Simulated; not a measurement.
# Ba2MnSbO6, a composed functional: a self-consistent calculation at fixed positions

Program: an electronic-structure code (development build), plane waves with its own PAW datasets. The cell is a known structure type with other elements put in, at an estimated volume. It was generated, and needn't be a real material.

## Input

Lengths are in Å, energies in eV and positions fractional. Keys for the starting density, mixing and convergence are left out.

```yaml
crystal:
  lattice:
    - [0.0, 4.088599, 4.088599]
    - [4.088599, 0.0, 4.088599]
    - [4.088599, 4.088599, 0.0]
  atoms:
    - { symbol: Ba, position: [0.25, 0.25, 0.25] }
    - { symbol: Ba, position: [0.75, 0.75, 0.75] }
    - { symbol: Mn, position: [0.0, 0.0, 0.0] }
    - { symbol: Sb, position: [0.5, 0.5, 0.5] }
    - { symbol: O, position: [0.73535, 0.26465, 0.26465] }
    - { symbol: O, position: [0.26465, 0.73535, 0.26465] }
    - { symbol: O, position: [0.26465, 0.73535, 0.73535] }
    - { symbol: O, position: [0.73535, 0.26465, 0.73535] }
    - { symbol: O, position: [0.26465, 0.26465, 0.73535] }
    - { symbol: O, position: [0.73535, 0.73535, 0.26465] }
kpoints:
  mp_grid: { grid: [4, 4, 4], shift: [0.0, 0.0, 0.0] }
magnetization:
  spin_polarized: false
scf:
  occupations: { method: fermi_dirac }
  lower_state_search: "off"
hamiltonian:
  pseudopotentials: { kind: paw }
  xc:
    exchange: { pbe: { weight: 1.0, kappa: 0.91, mu: 0.1902 } }
    correlation: lda
basis:
  ecutwfc: 420
```

## Result

- Free energy: -25850.1587 eV per cell, -2585.0159 eV per atom (its zero depends on the PAW datasets)
- Energy extrapolated to zero smearing: -25850.0017 eV per cell
- Valence electrons: 86
- k-points at the start of the run: 8
- Spin: not polarised

Electrons near each atom are the smooth valence density's integral over a sphere (radii in Å: Ba 1.40, Mn 1.40, Sb 1.40, O 0.95). The spheres may overlap, only waves up to 11 Å⁻¹ are summed, and the values aren't ionic charges.

| Atom | Electrons |
|---|---|
| Ba 1 | 7.42 |
| Ba 2 | 7.42 |
| Mn 3 | 14.20 |
| Sb 4 | 14.47 |
| O 5 | 5.76 |
| O 6 | 5.76 |
| O 7 | 5.76 |
| O 8 | 5.76 |
| O 9 | 5.76 |
| O 10 | 5.76 |

Long-wave Fourier components of the smooth valence density, as the integral over the cell of the density times exp(-iG·r), in electrons:

| h k l | d, Å | Re | Im |
|---|---|---|---|
| 0 0 1 | 4.721 | -1.95 | 0.00 |
| 0 1 0 | 4.721 | -1.95 | 0.00 |
| 1 0 0 | 4.721 | -1.95 | 0.00 |
| 1 1 1 | 4.721 | -1.95 | 0.00 |
| 0 1 1 | 4.089 | 22.4 | 0.00 |
| 1 0 1 | 4.089 | 22.4 | 0.00 |
| 1 1 0 | 4.089 | 22.4 | 0.00 |
| 0 1 -1 | 2.891 | 16.3 | 0.00 |
| 1 0 -1 | 2.891 | 16.3 | 0.00 |
| 1 1 2 | 2.891 | 16.3 | 0.00 |
| 1 2 1 | 2.891 | 16.3 | 0.00 |
| 1 -1 0 | 2.891 | 16.3 | 0.00 |
| 2 1 1 | 2.891 | 16.3 | 0.00 |
| 0 1 2 | 2.466 | 2.34 | 0.00 |

This state isn't known to be the ground state. Spin polarisation was switched off, and a magnetic state may lie much lower.
